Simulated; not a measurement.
# O6IrReSr2, PBE +U: a self-consistent calculation at fixed positions

Program: an electronic-structure code (development build), plane waves with its own PAW datasets. The cell is a known structure type with other elements put in, at an estimated volume. It was generated, and needn't be a real material.

## Input

Lengths are in Å, energies in eV and positions fractional. Keys for the starting density, mixing and convergence are left out.

```yaml
crystal:
  lattice:
    - [0.0, 5.55138, 0.0]
    - [5.55138, 0.0, 0.0]
    - [2.77569, 2.77569, -3.967424]
  atoms:
    - { symbol: O, position: [0.2282, 0.2897, 0.0], spin: 0.0 }
    - { symbol: O, position: [0.2897, 0.7718, 0.0], spin: 0.0 }
    - { symbol: O, position: [0.7718, 0.7103, 0.0], spin: 0.0 }
    - { symbol: O, position: [0.7103, 0.2282, 0.0], spin: 0.0 }
    - { symbol: Ir, position: [0.0, 0.0, 0.0], spin: 1.0 }
    - { symbol: Re, position: [0.5, 0.5, 0.0], spin: -2.0 }
    - { symbol: Sr, position: [0.75, 0.25, 0.5], spin: 0.0 }
    - { symbol: Sr, position: [0.25, 0.75, 0.5], spin: 0.0 }
    - { symbol: O, position: [0.2575, 0.2575, 0.485], spin: 0.0 }
    - { symbol: O, position: [0.7425, 0.7425, 0.515], spin: 0.0 }
kpoints:
  mp_grid: { grid: [4, 4, 5], shift: [0.0, 0.0, 0.5] }
magnetization:
  spin_polarized: true
scf:
  occupations: { method: cold, width: 0.2087 }
hamiltonian:
  pseudopotentials: { kind: paw }
  xc: pbe
  hubbard:
    projectors: all-electron-ortho-atomic
    sites:
      - { species: Ir, l: d, u_eff: 1.28 }
      - { species: Re, l: d, u_eff: 1.04 }
    double_counting: amf
basis:
  ecutwfc: 420
```

## Result

- Free energy: -33299.9844 eV per cell, -3329.9984 eV per atom (its zero depends on the PAW datasets)
- Energy extrapolated to zero smearing: -33299.9821 eV per cell
- Valence electrons: 88
- k-points at the start of the run: 42
- Spin: collinear
- Total spin moment of the cell: about -2.0 μB

Electrons near each atom are the smooth valence density's integral over a sphere (radii in Å: O 0.95, Ir 1.40, Re 1.40, Sr 1.40). The spheres may overlap, only waves up to 11 Å⁻¹ are summed, and the values aren't ionic charges. The spin moments are the program's own, from other spheres that don't overlap.

| Atom | Electrons | Spin moment, μB |
|---|---|---|
| O 1 | 5.80 | -0.07 |
| O 2 | 5.80 | -0.07 |
| O 3 | 5.80 | -0.07 |
| O 4 | 5.80 | -0.07 |
| Ir 5 | 16.30 | -0.08 |
| Re 6 | 14.86 | -0.78 |
| Sr 7 | 8.07 | -0.01 |
| Sr 8 | 8.07 | -0.01 |
| O 9 | 5.78 | -0.04 |
| O 10 | 5.78 | -0.04 |

Long-wave Fourier components of the smooth valence density, as its integral over the cell times exp(-iG·r), in electrons:

| h k l | d, Å | Re | Im |
|---|---|---|---|
| 0 1 0 | 4.549 | 0.32 | 0.00 |
| 0 1 1 | 4.549 | 0.32 | 0.00 |
| 1 0 0 | 4.549 | 0.32 | 0.00 |
| 1 0 1 | 4.549 | 0.32 | 0.00 |
| 0 0 1 | 3.967 | 20.5 | 0.00 |
| 1 1 1 | 3.925 | 19.6 | 0.00 |
| 1 -1 0 | 3.925 | 19.6 | 0.00 |
| 1 1 0 | 2.790 | 15.9 | 0.00 |
| 1 1 2 | 2.790 | 15.9 | 0.00 |
| 1 -1 1 | 2.790 | 15.9 | 0.00 |
| 1 -1 -1 | 2.790 | 15.9 | 0.00 |
| 0 2 1 | 2.776 | 17.7 | 0.00 |
| 2 0 1 | 2.776 | 17.7 | 0.00 |
| 0 1 2 | 2.388 | 1.70 | 0.00 |

This state isn't known to be the ground state.
